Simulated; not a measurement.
# Pd4Sm4Pb2, r2SCAN: a self-consistent calculation at fixed positions

Program: an electronic-structure code (development build), plane waves with its own PAW datasets. The cell matches entry 1532873 of the Crystallography Open Database, at 1.033 times its volume per atom.

## Input

Lengths are in Å, energies in eV and positions fractional. Keys for the starting density, mixing and convergence are left out.

```yaml
crystal:
  lattice:
    - [7.892559, 0.0, 0.0]
    - [0.0, 7.892559, 0.0]
    - [0.0, 0.0, 3.798706]
  atoms:
    - { symbol: Pd, position: [0.3745, 0.8745, 0.0] }
    - { symbol: Pd, position: [0.1255, 0.3745, 0.0] }
    - { symbol: Pd, position: [0.6255, 0.1255, 0.0] }
    - { symbol: Pd, position: [0.8745, 0.6255, 0.0] }
    - { symbol: Sm, position: [0.176, 0.676, 0.5] }
    - { symbol: Sm, position: [0.324, 0.176, 0.5] }
    - { symbol: Sm, position: [0.824, 0.324, 0.5] }
    - { symbol: Sm, position: [0.676, 0.824, 0.5] }
    - { symbol: Pb, position: [0.0, 0.0, 0.0] }
    - { symbol: Pb, position: [0.5, 0.5, 0.0] }
kpoints:
  mp_grid: { grid: [3, 3, 5], shift: [0.0, 0.0, 0.0] }
magnetization:
  spin_polarized: false
scf:
  occupations: { method: fermi_dirac }
  lower_state_search: standard
hamiltonian:
  pseudopotentials: { kind: paw }
  xc: r2scan
basis:
  ecutwfc: 500
```

## Result

- Free energy: -84805.5393 eV per cell, -8480.5539 eV per atom (its zero depends on the PAW datasets)
- Energy extrapolated to zero smearing: -84805.2043 eV per cell
- Valence electrons: 164
- k-points at the start of the run: 23 (the crystal's symmetry wasn't imposed)
- Spin: not polarised

Electrons near each atom are the smooth valence density's integral over a sphere (radii in Å: Pd 1.40, Sm 1.40, Pb 1.40). The spheres may overlap, only waves up to 11 Å⁻¹ are summed, and the values aren't ionic charges.

| Atom | Electrons |
|---|---|
| Pd 1 | 17.37 |
| Pd 2 | 17.37 |
| Pd 3 | 17.37 |
| Pd 4 | 17.37 |
| Sm 5 | 13.71 |
| Sm 6 | 13.71 |
| Sm 7 | 13.71 |
| Sm 8 | 13.71 |
| Pb 9 | 12.10 |
| Pb 10 | 12.10 |

Long-wave Fourier components of the smooth valence density, as its integral over the cell times exp(-iG·r), in electrons:

| h k l | d, Å | Re | Im |
|---|---|---|---|
| 1 1 0 | 5.581 | -18.9 | 0.00 |
| 1 -1 0 | 5.581 | -18.9 | 0.00 |
| 0 2 0 | 3.946 | -7.13 | 0.00 |
| 2 0 0 | 3.946 | -7.14 | 0.00 |
| 0 0 1 | 3.799 | 31.3 | 0.00 |
| 1 2 0 | 3.530 | 8.56 | 0.00 |
| 1 -2 0 | 3.530 | -8.56 | 0.00 |
| 2 1 0 | 3.530 | -8.56 | 0.00 |
| 2 -1 0 | 3.530 | 8.56 | 0.00 |
| 1 1 1 | 3.140 | -1.09 | 0.00 |
| 1 1 -1 | 3.140 | -1.09 | 0.00 |
| 1 -1 1 | 3.140 | -1.09 | 0.00 |
| 1 -1 -1 | 3.140 | -1.09 | 0.00 |
| 2 2 0 | 2.790 | 25.4 | 0.00 |

This state isn't known to be the ground state.
